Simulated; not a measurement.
# Ni2Cl8, r2SCAN: a self-consistent calculation at fixed positions

Program: an electronic-structure code (development build), plane waves with its own PAW datasets. The cell is a known structure type with other elements put in, then strained and with its atoms displaced. It was generated, and needn't be a real material.

## Input

Lengths are in Å, energies in eV and positions fractional. Keys for the starting density, mixing and convergence are left out.

```yaml
crystal:
  lattice:
    - [-3.958503, 4.249431, 3.908563]
    - [3.775553, -3.986385, 3.405482]
    - [3.949138, 3.97702, -3.611849]
  atoms:
    - { symbol: Ni, position: [0.979673, 0.989905, 0.017681] }
    - { symbol: Ni, position: [0.747396, 0.205217, 0.487045] }
    - { symbol: Cl, position: [0.208135, 0.91706, 0.28831] }
    - { symbol: Cl, position: [0.669435, 0.931438, 0.230175] }
    - { symbol: Cl, position: [0.657393, 0.917963, 0.731123] }
    - { symbol: Cl, position: [0.688751, 0.453107, 0.768151] }
    - { symbol: Cl, position: [0.567938, 0.347687, 0.240969] }
    - { symbol: Cl, position: [0.092623, 0.833084, 0.71433] }
    - { symbol: Cl, position: [0.108681, 0.331054, 0.7951] }
    - { symbol: Cl, position: [0.065779, 0.365384, 0.277968] }
kpoints:
  mp_grid: { grid: [3, 4, 3], shift: [0.0, 0.5, 0.5] }
magnetization:
  spin_polarized: false
scf:
  occupations: { method: fermi_dirac }
  lower_state_search: "off"
hamiltonian:
  pseudopotentials: { kind: paw }
  xc: r2scan
basis:
  ecutwfc: 500
```

## Result

- Free energy: -20358.6625 eV per cell, -2035.8662 eV per atom (its zero depends on the PAW datasets)
- Energy extrapolated to zero smearing: -20358.3935 eV per cell
- Valence electrons: 92
- k-points at the start of the run: 18
- Spin: not polarised

Electrons near each atom are the smooth valence density's integral over a sphere (radii in Å: Ni 1.38, Cl 1.28). The spheres may overlap, only waves up to 11 Å⁻¹ are summed, and the values aren't ionic charges.

| Atom | Electrons |
|---|---|
| Ni 1 | 17.30 |
| Ni 2 | 18.08 |
| Cl 3 | 6.05 |
| Cl 4 | 6.62 |
| Cl 5 | 6.08 |
| Cl 6 | 6.07 |
| Cl 7 | 6.02 |
| Cl 8 | 6.00 |
| Cl 9 | 6.04 |
| Cl 10 | 6.10 |

Long-wave Fourier components of the smooth valence density, as its integral over the cell times exp(-iG·r), in electrons:

| h k l | d, Å | Re | Im |
|---|---|---|---|
| 1 0 0 | 5.658 | 18.5 | 21.1 |
| 0 0 1 | 5.624 | -1.10 | -3.22 |
| 1 -1 0 | 5.622 | -1.27 | 5.13 |
| 1 0 -1 | 5.442 | 16.8 | -15.0 |
| 0 1 -1 | 5.268 | 14.8 | 18.8 |
| 0 1 0 | 5.169 | 22.9 | -16.9 |
| 1 -1 1 | 4.105 | 30.5 | 1.15 |
| 1 -1 -1 | 3.859 | 28.9 | -3.31 |
| 1 1 -1 | 3.646 | -2.75 | 1.79 |
| 2 -1 0 | 3.365 | 5.43 | -6.54 |
| 1 0 1 | 3.298 | 11.8 | -8.92 |
| 2 -1 -1 | 3.248 | 14.0 | 12.1 |
| 0 1 -2 | 3.196 | 9.38 | -5.06 |
| 2 0 -1 | 3.188 | 24.3 | 6.29 |

This state isn't known to be the ground state.
